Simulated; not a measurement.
# MgBr2O2H4, a composed functional: a self-consistent calculation at fixed positions

Program: an electronic-structure code (development build), plane waves with its own PAW datasets. The cell is a known structure type with other elements put in, then strained and with its atoms displaced. It was generated, and needn't be a real material.

## Input

Lengths are in Å, energies in eV and positions fractional. Keys for the starting density, mixing and convergence are left out.

```yaml
crystal:
  lattice:
    - [3.801218, 4.550764, 0.056975]
    - [3.751244, -4.507576, 0.030557]
    - [0.538155, -0.007815, -3.785332]
  atoms:
    - { symbol: Mg, position: [0.008084, 0.99724, 0.995076] }
    - { symbol: Br, position: [0.241594, 0.24517, 0.425084] }
    - { symbol: Br, position: [0.753574, 0.767738, 0.564292] }
    - { symbol: O, position: [0.229164, 0.768071, 0.99612] }
    - { symbol: O, position: [0.75731, 0.227564, 0.012911] }
    - { symbol: H, position: [0.385194, 0.771489, 0.847659] }
    - { symbol: H, position: [0.23011, 0.604397, 0.141766] }
    - { symbol: H, position: [0.609545, 0.231163, 0.134332] }
    - { symbol: H, position: [0.769504, 0.381581, 0.850798] }
kpoints:
  mp_grid: { grid: [3, 3, 5], shift: [0.0, 0.0, 0.0] }
magnetization:
  spin_polarized: false
scf:
  occupations: { method: fermi_dirac }
  lower_state_search: "off"
hamiltonian:
  pseudopotentials: { kind: paw }
  xc: { exchange: { pbe: 0.84, rpbe: 0.16 }, correlation: pbe }
basis:
  ecutwfc: 420
```

## Result

- Free energy: -8697.1772 eV per cell, -966.3530 eV per atom (its zero depends on the PAW datasets)
- Energy extrapolated to zero smearing: -8697.1772 eV per cell
- Valence electrons: 40
- k-points at the start of the run: 23
- Spin: not polarised

Electrons near each atom are the smooth valence density's integral over a sphere (radii in Å: Mg 1.40, Br 1.40, O 0.95, H 0.66). The spheres may overlap, only waves up to 11 Å⁻¹ are summed, and the values aren't ionic charges.

| Atom | Electrons |
|---|---|
| Mg 1 | 9.11 |
| Br 2 | 6.16 |
| Br 3 | 6.16 |
| O 4 | 5.89 |
| O 5 | 5.96 |
| H 6 | 0.87 |
| H 7 | 0.82 |
| H 8 | 1.06 |
| H 9 | 0.88 |

Long-wave Fourier components of the smooth valence density, as its integral over the cell times exp(-iG·r), in electrons:

| h k l | d, Å | Re | Im |
|---|---|---|---|
| 1 0 0 | 5.806 | 9.14 | -0.38 |
| 0 1 0 | 5.738 | 9.93 | 0.09 |
| 1 -1 0 | 4.529 | 5.19 | -0.31 |
| 0 0 1 | 3.791 | 11.9 | -0.25 |
| 1 1 0 | 3.745 | 11.0 | 0.56 |
| 1 0 1 | 3.325 | 4.78 | -0.28 |
| 0 1 1 | 3.324 | 3.96 | 0.33 |
| 1 0 -1 | 3.043 | 9.58 | -0.56 |
| 0 1 -1 | 3.024 | 10.7 | -0.27 |
| 1 -1 -1 | 2.915 | -7.58 | -1.25 |
| 2 0 0 | 2.903 | -7.96 | -1.62 |
| 1 -1 1 | 2.899 | -7.40 | -0.79 |
| 0 2 0 | 2.869 | -7.56 | 0.46 |
| 1 1 1 | 2.855 | 21.7 | 0.38 |

This state isn't known to be the ground state.
